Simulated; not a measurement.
# F8Sc2Li2, PBE: a self-consistent calculation at fixed positions

Program: an electronic-structure code (development build), plane waves with its own PAW datasets. The cell is strained, with displaced atoms. It was generated, and needn't be a real material.

## Input

Lengths are in Å, energies in eV and positions fractional. Keys for the starting density, mixing and convergence are left out.

```yaml
crystal:
  lattice:
    - [-0.09854, 5.079686, 0.022157]
    - [4.919017, -0.09854, -0.083569]
    - [2.494762, 2.468162, -5.140911]
  atoms:
    - { symbol: F, position: [0.102661, 0.332339, 0.901862] }
    - { symbol: F, position: [0.862609, 0.958204, 0.401864] }
    - { symbol: F, position: [0.466521, 0.761875, 0.912613] }
    - { symbol: F, position: [0.265025, 0.637883, 0.405072] }
    - { symbol: F, position: [0.868551, 0.667293, 0.080428] }
    - { symbol: F, position: [0.175486, 0.058521, 0.57739] }
    - { symbol: F, position: [0.525452, 0.223333, 0.110161] }
    - { symbol: F, position: [0.74004, 0.369574, 0.579419] }
    - { symbol: Sc, position: [0.871907, 0.620854, 0.763558] }
    - { symbol: Sc, position: [0.098091, 0.366146, 0.248397] }
    - { symbol: Li, position: [0.384787, 0.106231, 0.762023] }
    - { symbol: Li, position: [0.611407, 0.875618, 0.248322] }
kpoints:
  mp_grid: { grid: [4, 4, 4], shift: [0.0, 0.0, 0.0] }
magnetization:
  spin_polarized: false
scf:
  occupations: { method: fermi_dirac }
  lower_state_search: "off"
hamiltonian:
  pseudopotentials: { kind: paw }
  xc: pbe
basis:
  ecutwfc: 420
```

## Result

- Free energy: -11168.1851 eV per cell, -930.6821 eV per atom (its zero depends on the PAW datasets)
- Energy extrapolated to zero smearing: -11168.1851 eV per cell
- Valence electrons: 84
- k-points at the start of the run: 36
- Spin: not polarised

Electrons near each atom are the smooth valence density's integral over a sphere (radii in Å: F 0.96, Sc 1.40, Li 1.40). The spheres may overlap, only waves up to 11 Å⁻¹ are summed, and the values aren't ionic charges.

| Atom | Electrons |
|---|---|
| F 1 | 6.75 |
| F 2 | 6.77 |
| F 3 | 6.75 |
| F 4 | 6.74 |
| F 5 | 6.76 |
| F 6 | 6.74 |
| F 7 | 6.74 |
| F 8 | 6.74 |
| Sc 9 | 9.71 |
| Sc 10 | 9.77 |
| Li 11 | 4.27 |
| Li 12 | 4.47 |

Long-wave Fourier components of the smooth valence density, as its integral over the cell times exp(-iG·r), in electrons:

| h k l | d, Å | Re | Im |
|---|---|---|---|
| 0 0 1 | 5.108 | 0.36 | -1.47 |
| 1 0 0 | 4.560 | 11.6 | 0.75 |
| 1 0 1 | 4.532 | -9.76 | 1.55 |
| 0 1 1 | 4.487 | -10.5 | 0.45 |
| 0 1 0 | 4.372 | -8.83 | -0.64 |
| 1 -1 0 | 3.602 | -1.41 | -0.40 |
| 1 1 1 | 3.464 | -3.20 | -1.69 |
| 1 -1 -1 | 2.986 | -13.4 | 0.68 |
| 1 -1 1 | 2.903 | 10.1 | 0.78 |
| 1 1 2 | 2.891 | 14.7 | -0.05 |
| 0 1 2 | 2.844 | -7.47 | 0.70 |
| 1 1 0 | 2.843 | -13.4 | -3.57 |
| 1 0 -1 | 2.838 | -4.46 | 1.54 |
| 1 0 2 | 2.818 | 5.27 | 2.51 |

This state isn't known to be the ground state.
